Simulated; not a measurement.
# Ti2Te2, PBE: a self-consistent calculation at fixed positions

Program: an electronic-structure code (development build), plane waves with its own PAW datasets. The cell is a known structure type with other elements put in, at an estimated volume. It was generated, and needn't be a real material.

## Input

Lengths are in Å, energies in eV and positions fractional. Keys for the starting density, mixing and convergence are left out.

```yaml
crystal:
  lattice:
    - [5.91973971, 2.95986986, 2.95986986]
    - [2.95986986, 5.91973971, 2.95986986]
    - [2.95986986, 2.95986986, 5.91973971]
  atoms:
    - { symbol: Ti, position: [0.0, 0.0, 0.0], spin: 2.0 }
    - { symbol: Ti, position: [0.5, 0.5, 0.5], spin: -2.0 }
    - { symbol: Te, position: [0.25, 0.25, 0.25] }
    - { symbol: Te, position: [0.75, 0.75, 0.75] }
kpoints:
  mp_grid: { grid: [5, 5, 5], shift: [0.5, 0.5, 0.5] }
magnetization:
  spin_polarized: true
scf:
  occupations: { method: fermi_dirac }
hamiltonian:
  pseudopotentials: { kind: paw }
  xc: pbe
basis:
  ecutwfc: 420
```

## Result

- Free energy: -18960.6643 eV per cell, -4740.1661 eV per atom (its zero depends on the PAW datasets)
- Energy extrapolated to zero smearing: -18960.5535 eV per cell
- Valence electrons: 56
- k-points at the start of the run: 19
- Spin: collinear
- Total spin moment of the cell: about 0.0 μB

Electrons near each atom are the smooth valence density's integral over a sphere (radii in Å: Ti 1.40, Te 1.40). The spheres may overlap, only waves up to 11 Å⁻¹ are summed, and the values aren't ionic charges. The spin moments are the program's own, from other spheres that don't overlap.

| Atom | Electrons | Spin moment, μB |
|---|---|---|
| Ti 1 | 10.61 | 1.46 |
| Ti 2 | 10.61 | -1.46 |
| Te 3 | 14.22 | 0.00 |
| Te 4 | 14.22 | 0.00 |

Long-wave Fourier components of the smooth valence density, as its integral over the cell times exp(-iG·r), in electrons:

| h k l | d, Å | Re | Im |
|---|---|---|---|
| 2 2 2 | 3.418 | -4.90 | 0.00 |
| 0 1 1 | 3.418 | -4.91 | 0.00 |
| 1 0 1 | 3.418 | -4.91 | 0.00 |
| 1 1 0 | 3.418 | -4.91 | 0.00 |
| 1 2 1 | 2.960 | 32.9 | 0.00 |
| 1 1 2 | 2.960 | 32.9 | 0.00 |
| 2 1 1 | 2.960 | 32.9 | 0.00 |
| 2 3 3 | 2.093 | 23.1 | 0.00 |
| 3 3 2 | 2.093 | 23.1 | 0.00 |
| 3 2 3 | 2.093 | 23.1 | 0.00 |
| 0 1 -1 | 2.093 | 23.1 | 0.00 |
| 1 -1 0 | 2.093 | 23.1 | 0.00 |
| 1 0 -1 | 2.093 | 23.1 | 0.00 |
| 3 4 3 | 1.785 | -1.71 | 0.00 |

This state isn't known to be the ground state.
